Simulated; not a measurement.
# H6FeNb, PBE: a self-consistent calculation at fixed positions

Program: an electronic-structure code (development build), plane waves with its own PAW datasets. The cell is a known structure type with other elements put in, at an estimated volume. It was generated, and needn't be a real material.

## Input

Lengths are in Å, energies in eV and positions fractional. Keys for the starting density, mixing and convergence are left out.

```yaml
crystal:
  lattice:
    - [4.881594, 0.0, 0.0]
    - [-2.440797, 4.22759, 0.0]
    - [-2.440797, 1.409197, 4.224636]
  atoms:
    - { symbol: H, position: [0.3454, 0.2543, 0.2598] }
    - { symbol: H, position: [0.7457, 0.8313, 0.2598] }
    - { symbol: H, position: [0.1687, 0.6546, 0.2598] }
    - { symbol: H, position: [0.6546, 0.7457, 0.7402] }
    - { symbol: H, position: [0.2543, 0.1687, 0.7402] }
    - { symbol: H, position: [0.8313, 0.3454, 0.7402] }
    - { symbol: Fe, position: [0.0, 0.0, 0.0] }
    - { symbol: Nb, position: [0.5, 0.5, 0.5] }
kpoints:
  mp_grid: { grid: [5, 5, 4], shift: [0.0, 0.0, 0.5] }
magnetization:
  spin_polarized: false
scf:
  occupations: { method: fermi_dirac }
  lower_state_search: "off"
hamiltonian:
  pseudopotentials: { kind: paw }
  xc: pbe
basis:
  ecutwfc: 420
```

## Result

- Free energy: -9122.1275 eV per cell, -1140.2659 eV per atom (its zero depends on the PAW datasets)
- Energy extrapolated to zero smearing: -9122.0077 eV per cell
- Valence electrons: 35
- k-points at the start of the run: 50
- Spin: not polarised

Electrons near each atom are the smooth valence density's integral over a sphere (radii in Å: H 0.66, Fe 1.40, Nb 1.40). The spheres may overlap, only waves up to 11 Å⁻¹ are summed, and the values aren't ionic charges.

| Atom | Electrons |
|---|---|
| H 1 | 0.71 |
| H 2 | 0.71 |
| H 3 | 0.71 |
| H 4 | 0.71 |
| H 5 | 0.71 |
| H 6 | 0.71 |
| Fe 7 | 15.29 |
| Nb 8 | 11.36 |

Long-wave Fourier components of the smooth valence density, as its integral over the cell times exp(-iG·r), in electrons:

| h k l | d, Å | Re | Im |
|---|---|---|---|
| 0 0 1 | 4.225 | 4.04 | 0.00 |
| 0 1 0 | 4.010 | 4.25 | 0.00 |
| 1 0 0 | 4.010 | 4.25 | 0.00 |
| 1 -1 -1 | 4.010 | 4.25 | 0.00 |
| 0 1 1 | 3.517 | 21.1 | 0.00 |
| 1 0 -1 | 3.517 | 21.1 | 0.00 |
| 1 -1 0 | 3.517 | 21.1 | 0.00 |
| 0 1 -1 | 2.535 | 14.8 | 0.00 |
| 1 0 1 | 2.535 | 14.8 | 0.00 |
| 1 -1 -2 | 2.535 | 14.8 | 0.00 |
| 1 1 0 | 2.441 | 13.6 | 0.00 |
| 1 -2 -1 | 2.441 | 13.6 | 0.00 |
| 2 -1 -1 | 2.441 | 13.6 | 0.00 |
| 0 1 2 | 2.174 | 4.64 | 0.00 |

This state isn't known to be the ground state.
